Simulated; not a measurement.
# Pr, PBE: a self-consistent calculation at fixed positions

Program: an electronic-structure code (development build), plane waves with its own PAW datasets. The cell matches entry 9008479 of the Crystallography Open Database, at 1.023 times its volume per atom.

## Input

Lengths are in Å, energies in eV and positions fractional. Keys for the starting density, mixing and convergence are left out.

```yaml
crystal:
  lattice:
    - [0.0, 2.600479, 2.600479]
    - [2.600479, 0.0, 2.600479]
    - [2.600479, 2.600479, 0.0]
  atoms:
    - { symbol: Pr, position: [0.0, 0.0, 0.0] }
kpoints:
  mp_grid: { grid: [6, 6, 6], shift: [0.0, 0.0, 0.0] }
magnetization:
  spin_polarized: false
scf:
  occupations: { method: fermi_dirac }
  lower_state_search: "off"
hamiltonian:
  pseudopotentials: { kind: paw }
  xc: pbe
basis:
  ecutwfc: 420
```

## Result

- Free energy: -6933.9862 eV per cell, -6933.9862 eV per atom (its zero depends on the PAW datasets)
- Energy extrapolated to zero smearing: -6933.8004 eV per cell
- Valence electrons: 13
- k-points at the start of the run: 16
- Spin: not polarised

Electrons near each atom are the smooth valence density's integral over a sphere (radii in Å: Pr 1.40). The spheres may overlap, only waves up to 11 Å⁻¹ are summed, and the values aren't ionic charges.

| Atom | Electrons |
|---|---|
| Pr 1 | 10.44 |

Long-wave Fourier components of the smooth valence density, as its integral over the cell times exp(-iG·r), in electrons:

| h k l | d, Å | Re | Im |
|---|---|---|---|
| 0 0 1 | 3.003 | 5.55 | 0.00 |
| 0 1 0 | 3.003 | 5.55 | 0.00 |
| 1 0 0 | 3.003 | 5.55 | 0.00 |
| 1 1 1 | 3.003 | 5.55 | 0.00 |
| 0 1 1 | 2.600 | 4.44 | 0.00 |
| 1 0 1 | 2.600 | 4.44 | 0.00 |
| 1 1 0 | 2.600 | 4.44 | 0.00 |
| 1 2 1 | 1.839 | 1.87 | 0.00 |
| 2 1 1 | 1.839 | 1.87 | 0.00 |
| 0 1 -1 | 1.839 | 1.87 | 0.00 |
| 1 0 -1 | 1.839 | 1.87 | 0.00 |
| 1 1 2 | 1.839 | 1.87 | 0.00 |
| 1 -1 0 | 1.839 | 1.87 | 0.00 |
| 0 1 2 | 1.568 | 0.78 | 0.00 |

This state isn't known to be the ground state.
